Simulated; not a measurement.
# Ir2BaIn9, r2SCAN: a self-consistent calculation at fixed positions

Program: an electronic-structure code (development build), plane waves with its own PAW datasets. The cell matches entry 4344068 of the Crystallography Open Database, at 1.037 times its volume per atom.

## Input

Lengths are in Å, energies in eV and positions fractional. Keys for the starting density, mixing and convergence are left out.

```yaml
crystal:
  lattice:
    - [4.481946, 7.762956, 0.0]
    - [-4.481946, 7.762956, 0.0]
    - [0.0, 0.0, 4.322202]
  atoms:
    - { symbol: Ir, position: [0.6667, 0.6666, 0.0] }
    - { symbol: Ir, position: [0.3334, 0.3333, 0.0] }
    - { symbol: Ba, position: [0.0, 0.0, 0.0] }
    - { symbol: In, position: [0.41409, 0.79296, 0.5] }
    - { symbol: In, position: [0.20704, 0.20705, 0.5] }
    - { symbol: In, position: [0.79295, 0.41409, 0.5] }
    - { symbol: In, position: [0.58591, 0.20704, 0.5] }
    - { symbol: In, position: [0.79296, 0.79295, 0.5] }
    - { symbol: In, position: [0.20705, 0.58591, 0.5] }
    - { symbol: In, position: [0.0, 0.5, 0.0] }
    - { symbol: In, position: [0.5, 0.5, 0.0] }
    - { symbol: In, position: [0.5, 0.0, 0.0] }
kpoints:
  mp_grid: { grid: [3, 3, 4], shift: [0.0, 0.0, 0.0] }
magnetization:
  spin_polarized: false
scf:
  occupations: { method: fermi_dirac }
  lower_state_search: "off"
hamiltonian:
  pseudopotentials: { kind: paw }
  xc: r2scan
basis:
  ecutwfc: 500
```

## Result

- Free energy: -80373.0305 eV per cell, -6697.7525 eV per atom (its zero depends on the PAW datasets)
- Energy extrapolated to zero smearing: -80372.9989 eV per cell
- Valence electrons: 161
- k-points at the start of the run: 12
- Spin: not polarised

Electrons near each atom are the smooth valence density's integral over a sphere (radii in Å: Ir 1.40, Ba 1.40, In 1.40). The spheres may overlap, only waves up to 11 Å⁻¹ are summed, and the values aren't ionic charges.

| Atom | Electrons |
|---|---|
| Ir 1 | 16.08 |
| Ir 2 | 16.08 |
| Ba 3 | 7.32 |
| In 4 | 11.44 |
| In 5 | 11.44 |
| In 6 | 11.44 |
| In 7 | 11.44 |
| In 8 | 11.44 |
| In 9 | 11.44 |
| In 10 | 11.61 |
| In 11 | 11.62 |
| In 12 | 11.61 |

Long-wave Fourier components of the smooth valence density, as its integral over the cell times exp(-iG·r), in electrons:

| h k l | d, Å | Re | Im |
|---|---|---|---|
| 0 1 0 | 7.763 | -27.0 | 0.00 |
| 1 0 0 | 7.763 | -27.0 | 0.00 |
| 1 1 0 | 7.763 | -27.0 | 0.00 |
| 1 -1 0 | 4.482 | 13.6 | -0.02 |
| 1 2 0 | 4.482 | 13.6 | 0.01 |
| 2 1 0 | 4.482 | 13.6 | -0.01 |
| 0 0 1 | 4.322 | 2.31 | 0.00 |
| 0 2 0 | 3.881 | -2.89 | -0.01 |
| 2 0 0 | 3.881 | -2.89 | 0.01 |
| 2 2 0 | 3.881 | -2.91 | 0.00 |
| 0 1 1 | 3.776 | -10.7 | 0.00 |
| 0 1 -1 | 3.776 | -10.7 | 0.00 |
| 1 0 1 | 3.776 | -10.7 | 0.00 |
| 1 0 -1 | 3.776 | -10.7 | 0.00 |

This state isn't known to be the ground state.
